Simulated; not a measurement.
# Si2Se8Cu4Sc2, a composed functional: a self-consistent calculation at fixed positions

Program: an electronic-structure code (development build), plane waves with its own PAW datasets. The cell is a known structure type with other elements put in, at an estimated volume. It was generated, and needn't be a real material.

## Input

Lengths are in Å, energies in eV and positions fractional. Keys for the starting density, mixing and convergence are left out.

```yaml
crystal:
  lattice:
    - [-10.513693, 0.0, 0.0]
    - [0.0, -5.298519, 3.186025]
    - [0.0, 5.298519, 3.186025]
  atoms:
    - { symbol: Si, position: [0.75, 0.43886, 0.73406] }
    - { symbol: Si, position: [0.25, 0.73406, 0.43886] }
    - { symbol: Se, position: [0.75, 0.10935, 0.32845] }
    - { symbol: Se, position: [0.25, 0.32845, 0.10935] }
    - { symbol: Se, position: [0.75, 0.80437, 0.68683] }
    - { symbol: Se, position: [0.25, 0.68683, 0.80437] }
    - { symbol: Se, position: [0.92831, 0.48902, 0.99398] }
    - { symbol: Se, position: [0.07169, 0.99398, 0.48902] }
    - { symbol: Se, position: [0.57169, 0.48902, 0.99398] }
    - { symbol: Se, position: [0.42831, 0.99398, 0.48902] }
    - { symbol: Cu, position: [0.87149, 0.80095, 0.37145] }
    - { symbol: Cu, position: [0.12851, 0.37145, 0.80095] }
    - { symbol: Cu, position: [0.62851, 0.80095, 0.37145] }
    - { symbol: Cu, position: [0.37149, 0.37145, 0.80095] }
    - { symbol: Sc, position: [0.0, 0.99921, 0.99921] }
    - { symbol: Sc, position: [0.5, 0.99921, 0.99921] }
kpoints:
  mp_grid: { grid: [2, 4, 4], shift: [0.5, 0.0, 0.0] }
magnetization:
  spin_polarized: false
scf:
  occupations: { method: cold, width: 0.232 }
  lower_state_search: "off"
hamiltonian:
  pseudopotentials: { kind: paw }
  xc: { exchange: { rpw86: 0.85, rpbe: 0.15 }, correlation: vwn5 }
basis:
  ecutwfc: 420
```

## Result

- Free energy: -76705.0849 eV per cell, -4794.0678 eV per atom (its zero depends on the PAW datasets)
- Energy extrapolated to zero smearing: -76705.0371 eV per cell
- Valence electrons: 234
- k-points at the start of the run: 7
- Spin: not polarised

Electrons near each atom are the smooth valence density's integral over a sphere (radii in Å: Si 1.40, Se 1.40, Cu 1.40, Sc 1.40). The spheres may overlap, only waves up to 11 Å⁻¹ are summed, and the values aren't ionic charges.

| Atom | Electrons |
|---|---|
| Si 1 | 3.38 |
| Si 2 | 3.38 |
| Se 3 | 15.22 |
| Se 4 | 15.22 |
| Se 5 | 15.22 |
| Se 6 | 15.22 |
| Se 7 | 15.24 |
| Se 8 | 15.24 |
| Se 9 | 15.24 |
| Se 10 | 15.24 |
| Cu 11 | 18.92 |
| Cu 12 | 18.92 |
| Cu 13 | 18.92 |
| Cu 14 | 18.92 |
| Sc 15 | 9.29 |
| Sc 16 | 9.29 |

Long-wave Fourier components of the smooth valence density, as its integral over the cell times exp(-iG·r), in electrons:

| h k l | d, Å | Re | Im |
|---|---|---|---|
| 0 0 1 | 5.461 | 5.45 | 13.5 |
| 0 1 0 | 5.461 | 5.45 | 13.5 |
| 0 1 -1 | 5.298 | -76.0 | 0.00 |
| 2 0 0 | 5.257 | -11.9 | 0.00 |
| 1 0 1 | 4.846 | 40.2 | -25.8 |
| 1 0 -1 | 4.846 | -40.2 | -25.8 |
| 1 1 0 | 4.846 | -40.2 | 25.8 |
| 1 -1 0 | 4.846 | 40.2 | 25.8 |
| 1 1 -1 | 4.732 | 9.03 | 0.00 |
| 1 -1 1 | 4.732 | -9.03 | 0.00 |
| 2 0 1 | 3.787 | 14.1 | -6.02 |
| 2 0 -1 | 3.787 | 14.1 | 6.02 |
| 2 1 0 | 3.787 | 14.1 | -6.02 |
| 2 -1 0 | 3.787 | 14.1 | 6.02 |

This state isn't known to be the ground state.
